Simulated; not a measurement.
# Co2F6, PBEsol with spin-orbit coupling: a self-consistent calculation at fixed positions

Program: an electronic-structure code (development build), plane waves with its own PAW datasets. The cell is a known structure type with other elements put in, at an estimated volume. It was generated, and needn't be a real material.

## Input

Lengths are in Å, energies in eV and positions fractional. Keys for the starting density, mixing and convergence are left out.

```yaml
crystal:
  lattice:
    - [2.230247, -1.580851, -4.014502]
    - [0.0, 2.733702, -4.014502]
    - [3.058258, 1.580851, 4.014502]
  atoms:
    - { symbol: Co, position: [0.0, 0.0, 0.0], spin: 3, spin_axis: [0.57828, 0.29892, 0.7591] }
    - { symbol: Co, position: [0.5, 0.5, 0.5], spin: -3, spin_axis: [0.57828, 0.29892, 0.7591] }
    - { symbol: F, position: [0.9, 0.6, 0.75] }
    - { symbol: F, position: [0.25, 0.9, 0.75] }
    - { symbol: F, position: [0.6, 0.25, 0.75] }
    - { symbol: F, position: [0.1, 0.4, 0.25] }
    - { symbol: F, position: [0.75, 0.1, 0.25] }
    - { symbol: F, position: [0.4, 0.75, 0.25] }
kpoints:
  mp_grid: { grid: [5, 5, 4], shift: [0.5, 0.5, 0.5] }
magnetization:
  noncollinear: true
  spin_orbit: true
scf:
  occupations: { method: fermi_dirac, width: 0.0399 }
hamiltonian:
  pseudopotentials: { kind: paw_fr }
  xc: pbesol
total_charge: -2
basis:
  ecutwfc: 420
```

## Result

- Free energy: -14974.9050 eV per cell, -1871.8631 eV per atom (its zero depends on the PAW datasets)
- Energy extrapolated to zero smearing: -14974.8786 eV per cell
- Valence electrons: 78
- k-points at the start of the run: 30
- Spin: spinor wavefunctions
- Total spin moment of the cell: about (1.5, -2.8, 0.0) μB

Electrons near each atom are the smooth valence density's integral over a sphere (radii in Å: Co 1.39, F 0.96). The spheres may overlap, only waves up to 11 Å⁻¹ are summed, and the values aren't ionic charges. The spin moments are the program's own, under a smooth weight round each atom that overlaps its neighbours', so an atom can show some of a neighbour's spin and they needn't add up to the total.

| Atom | Electrons | Spin moment (x, y, z), μB |
|---|---|---|
| Co 1 | 17.45 | 1.08, -0.96, -1.66 |
| Co 2 | 17.45 | 0.15, -1.44, 1.66 |
| F 3 | 6.77 | 0.08, -0.16, 0.00 |
| F 4 | 6.77 | 0.08, -0.16, 0.00 |
| F 5 | 6.77 | 0.08, -0.16, 0.00 |
| F 6 | 6.77 | 0.08, -0.16, 0.00 |
| F 7 | 6.77 | 0.08, -0.16, 0.00 |
| F 8 | 6.77 | 0.08, -0.16, 0.00 |

Long-wave Fourier components of the smooth valence density, as its integral over the cell times exp(-iG·r), in electrons:

| h k l | d, Å | Re | Im |
|---|---|---|---|
| 1 0 -1 | 3.566 | 28.9 | 0.00 |
| 0 1 -1 | 3.566 | 28.9 | 0.00 |
| 1 1 0 | 3.566 | 28.9 | 0.00 |
| 1 0 1 | 2.627 | 21.5 | 0.00 |
| 0 1 1 | 2.627 | 21.5 | 0.00 |
| 1 1 -2 | 2.627 | 21.5 | 0.00 |
| 1 -1 0 | 2.428 | 8.07 | 0.00 |
| 2 1 -1 | 2.428 | 8.07 | 0.00 |
| 1 2 -1 | 2.428 | 8.07 | 0.00 |
| 0 0 2 | 2.242 | -5.71 | 0.00 |
| 1 -1 1 | 2.135 | 21.9 | 0.00 |
| 1 -1 -1 | 2.135 | -21.9 | 0.00 |
| 2 1 0 | 2.135 | -21.9 | 0.00 |
| 1 2 0 | 2.135 | 21.9 | 0.00 |

This state isn't known to be the ground state.
